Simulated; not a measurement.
# Cd3, a composed functional: a self-consistent calculation at fixed positions

Program: an electronic-structure code (development build), plane waves with its own PAW datasets. The cell is a crystal's, with a point defect. It was generated, and needn't be a real material.

## Input

Lengths are in Å, energies in eV and positions fractional. Keys for the starting density, mixing and convergence are left out.

```yaml
crystal:
  lattice:
    - [4.454828, 0.073096, 0.021737]
    - [0.073096, 4.448305, -0.050145]
    - [0.021205, -0.048917, 4.311706]
  atoms:
    - { symbol: Cd, position: [0.001625, 0.480854, 0.523362] }
    - { symbol: Cd, position: [0.501473, 0.988273, 0.473199] }
    - { symbol: Cd, position: [0.500903, 0.474718, 0.002796] }
kpoints:
  mp_grid: { grid: [4, 4, 4], shift: [0.0, 0.5, 0.0] }
magnetization:
  spin_polarized: false
scf:
  occupations: { method: fermi_dirac }
  lower_state_search: "off"
hamiltonian:
  pseudopotentials: { kind: paw }
  xc: { exchange: pbe, correlation: lda }
basis:
  ecutwfc: 420
```

## Result

- Free energy: -24927.2243 eV per cell, -8309.0748 eV per atom (its zero depends on the PAW datasets)
- Energy extrapolated to zero smearing: -24927.1956 eV per cell
- Valence electrons: 60
- k-points at the start of the run: 32
- Spin: not polarised

Electrons near each atom are the smooth valence density's integral over a sphere (radii in Å: Cd 1.40). The spheres may overlap, only waves up to 11 Å⁻¹ are summed, and the values aren't ionic charges.

| Atom | Electrons |
|---|---|
| Cd 1 | 18.71 |
| Cd 2 | 18.71 |
| Cd 3 | 18.72 |

Long-wave Fourier components of the smooth valence density, as its integral over the cell times exp(-iG·r), in electrons:

| h k l | d, Å | Re | Im |
|---|---|---|---|
| 1 0 0 | 4.453 | -16.4 | 0.08 |
| 0 1 0 | 4.446 | -16.2 | -3.36 |
| 0 0 1 | 4.311 | -15.8 | -0.64 |
| 1 1 0 | 3.199 | -14.1 | -0.30 |
| 0 1 -1 | 3.131 | -14.1 | 2.55 |
| 1 0 1 | 3.113 | -13.8 | 4.68 |
| 1 -1 0 | 3.095 | -13.7 | 0.67 |
| 1 0 -1 | 3.081 | -13.8 | -4.46 |
| 0 1 1 | 3.060 | -13.1 | -5.56 |
| 1 1 -1 | 2.580 | 35.4 | 3.85 |
| 1 1 1 | 2.558 | 35.4 | 3.93 |
| 1 -1 1 | 2.542 | 34.9 | -4.39 |
| 1 -1 -1 | 2.487 | 34.4 | -4.41 |
| 2 0 0 | 2.226 | 31.4 | -0.53 |

This state isn't known to be the ground state.
